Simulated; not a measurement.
# Si4Te4Br2, a composed functional: a self-consistent calculation at fixed positions

Program: an electronic-structure code (development build), plane waves with its own PAW datasets. The cell is disordered. It was generated, and needn't be a real material.

## Input

Lengths are in Å, energies in eV and positions fractional. Keys for the starting density, mixing and convergence are left out.

```yaml
crystal:
  lattice:
    - [6.875432, -0.148834, -0.585676]
    - [-1.823945, 6.843824, -0.749468]
    - [-1.27917, -0.050565, 5.791534]
  atoms:
    - { symbol: Si, position: [0.712366, 0.496997, 0.768844] }
    - { symbol: Si, position: [0.721817, 0.887505, 0.625948] }
    - { symbol: Si, position: [0.841825, 0.567451, 0.270317] }
    - { symbol: Si, position: [0.45489, 0.117632, 0.790423] }
    - { symbol: Te, position: [0.085248, 0.943499, 0.080931] }
    - { symbol: Te, position: [0.56952, 0.186951, 0.340714] }
    - { symbol: Te, position: [0.155244, 0.437851, 0.082573] }
    - { symbol: Te, position: [0.075372, 0.254088, 0.542294] }
    - { symbol: Br, position: [0.192901, 0.711321, 0.702079] }
    - { symbol: Br, position: [0.617906, 0.835047, 0.062587] }
kpoints:
  mp_grid: { grid: [3, 3, 3], shift: [0.0, 0.0, 0.0] }
magnetization:
  spin_polarized: false
scf:
  occupations: { method: methfessel_paxton, width: 0.0146 }
  lower_state_search: "off"
hamiltonian:
  pseudopotentials: { kind: paw }
  xc: { exchange: slater, correlation: lda }
basis:
  ecutwfc: 420
```

## Result

- Free energy: -35125.5140 eV per cell, -3512.5514 eV per atom (its zero depends on the PAW datasets)
- Energy extrapolated to zero smearing: -35125.5138 eV per cell
- Valence electrons: 94
- k-points at the start of the run: 14
- Spin: not polarised

Electrons near each atom are the smooth valence density's integral over a sphere (radii in Å: Si 1.40, Te 1.40, Br 1.40). The spheres may overlap, only waves up to 11 Å⁻¹ are summed, and the values aren't ionic charges.

| Atom | Electrons |
|---|---|
| Si 1 | 2.78 |
| Si 2 | 2.73 |
| Si 3 | 2.76 |
| Si 4 | 2.78 |
| Te 5 | 13.95 |
| Te 6 | 14.01 |
| Te 7 | 13.93 |
| Te 8 | 13.93 |
| Br 9 | 6.02 |
| Br 10 | 6.06 |

Long-wave Fourier components of the smooth valence density, as its integral over the cell times exp(-iG·r), in electrons:

| h k l | d, Å | Re | Im |
|---|---|---|---|
| 0 1 0 | 6.790 | 5.58 | -15.7 |
| 1 0 0 | 6.291 | 14.9 | -13.2 |
| 0 0 1 | 5.601 | 5.36 | -13.3 |
| 1 -1 0 | 5.502 | -2.49 | 5.14 |
| 1 0 -1 | 5.082 | 4.59 | -12.0 |
| 0 1 -1 | 4.670 | 7.81 | 22.3 |
| 1 -1 -1 | 4.295 | 11.2 | -3.58 |
| 1 1 0 | 4.053 | -7.96 | 6.08 |
| 0 1 1 | 4.039 | -7.87 | 14.0 |
| 1 1 -1 | 3.875 | -8.08 | 3.08 |
| 1 0 1 | 3.638 | 7.59 | -5.25 |
| 1 -1 1 | 3.637 | -0.33 | 0.92 |
| 1 -2 0 | 3.446 | 0.15 | -19.2 |
| 0 2 0 | 3.395 | -4.62 | 7.59 |

This state isn't known to be the ground state.
